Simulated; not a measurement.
# LaO6BrBa2, a composed functional: a self-consistent calculation at fixed positions

Program: an electronic-structure code (development build), plane waves with its own PAW datasets. The cell is a known structure type with other elements put in, at an estimated volume. It was generated, and needn't be a real material.

## Input

Lengths are in Å, energies in eV and positions fractional. Keys for the starting density, mixing and convergence are left out.

```yaml
crystal:
  lattice:
    - [0.0, 4.350448, 4.350448]
    - [4.350448, 0.0, 4.350448]
    - [4.350448, 4.350448, 0.0]
  atoms:
    - { symbol: La, position: [0.5, 0.5, 0.5] }
    - { symbol: O, position: [0.75, 0.25, 0.25] }
    - { symbol: O, position: [0.25, 0.75, 0.25] }
    - { symbol: O, position: [0.25, 0.75, 0.75] }
    - { symbol: O, position: [0.75, 0.25, 0.75] }
    - { symbol: O, position: [0.25, 0.25, 0.75] }
    - { symbol: O, position: [0.75, 0.75, 0.25] }
    - { symbol: Br, position: [0.0, 0.0, 0.0] }
    - { symbol: Ba, position: [0.25, 0.25, 0.25] }
    - { symbol: Ba, position: [0.75, 0.75, 0.75] }
kpoints:
  mp_grid: { grid: [2, 2, 2], shift: [0, 0, 0] }
magnetization:
  spin_polarized: false
scf:
  occupations: { method: fermi_dirac }
hamiltonian:
  pseudopotentials: { kind: paw }
  xc: { preset: r2scan0, exx: 0.221 }
basis:
  ecutwfc: 500
```

## Result

The hybrid ran on the mesh above. Its free energy and density were then corrected to a 4×4×4 mesh, by adding the change that an r2SCAN run showed between the two meshes.

- Free energy: -24396.8521 eV per cell, -2439.6852 eV per atom (its zero depends on the PAW datasets)
- Valence electrons: 74
- k-points at the start of the run: 3
- Spin: not polarised

Electrons near each atom are the smooth valence density's integral over a sphere (radii in Å: La 1.40, O 0.95, Br 1.40, Ba 1.40). The spheres may overlap, only waves up to 11 Å⁻¹ are summed, and the values aren't ionic charges.

| Atom | Electrons |
|---|---|
| La 1 | 8.77 |
| O 2 | 5.63 |
| O 3 | 5.63 |
| O 4 | 5.63 |
| O 5 | 5.63 |
| O 6 | 5.63 |
| O 7 | 5.63 |
| Br 8 | 5.87 |
| Ba 9 | 7.28 |
| Ba 10 | 7.28 |

Long-wave Fourier components of the smooth valence density, as its integral over the cell times exp(-iG·r), in electrons:

| h k l | d, Å | Re | Im |
|---|---|---|---|
| 0 0 1 | 5.024 | -2.66 | 0.00 |
| 0 1 0 | 5.024 | -2.66 | 0.00 |
| 1 0 0 | 5.024 | -2.66 | 0.00 |
| 1 1 1 | 5.024 | -2.66 | 0.00 |
| 0 1 1 | 4.350 | 10.1 | 0.00 |
| 1 0 1 | 4.350 | 10.1 | 0.00 |
| 1 1 0 | 4.350 | 10.1 | 0.00 |
| 1 2 1 | 3.076 | 4.68 | 0.00 |
| 2 1 1 | 3.076 | 4.68 | 0.00 |
| 0 1 -1 | 3.076 | 4.68 | 0.00 |
| 1 0 -1 | 3.076 | 4.68 | 0.00 |
| 1 1 2 | 3.076 | 4.68 | 0.00 |
| 1 -1 0 | 3.076 | 4.68 | 0.00 |
| 0 1 2 | 2.623 | -1.27 | 0.00 |

This state isn't known to be the ground state.
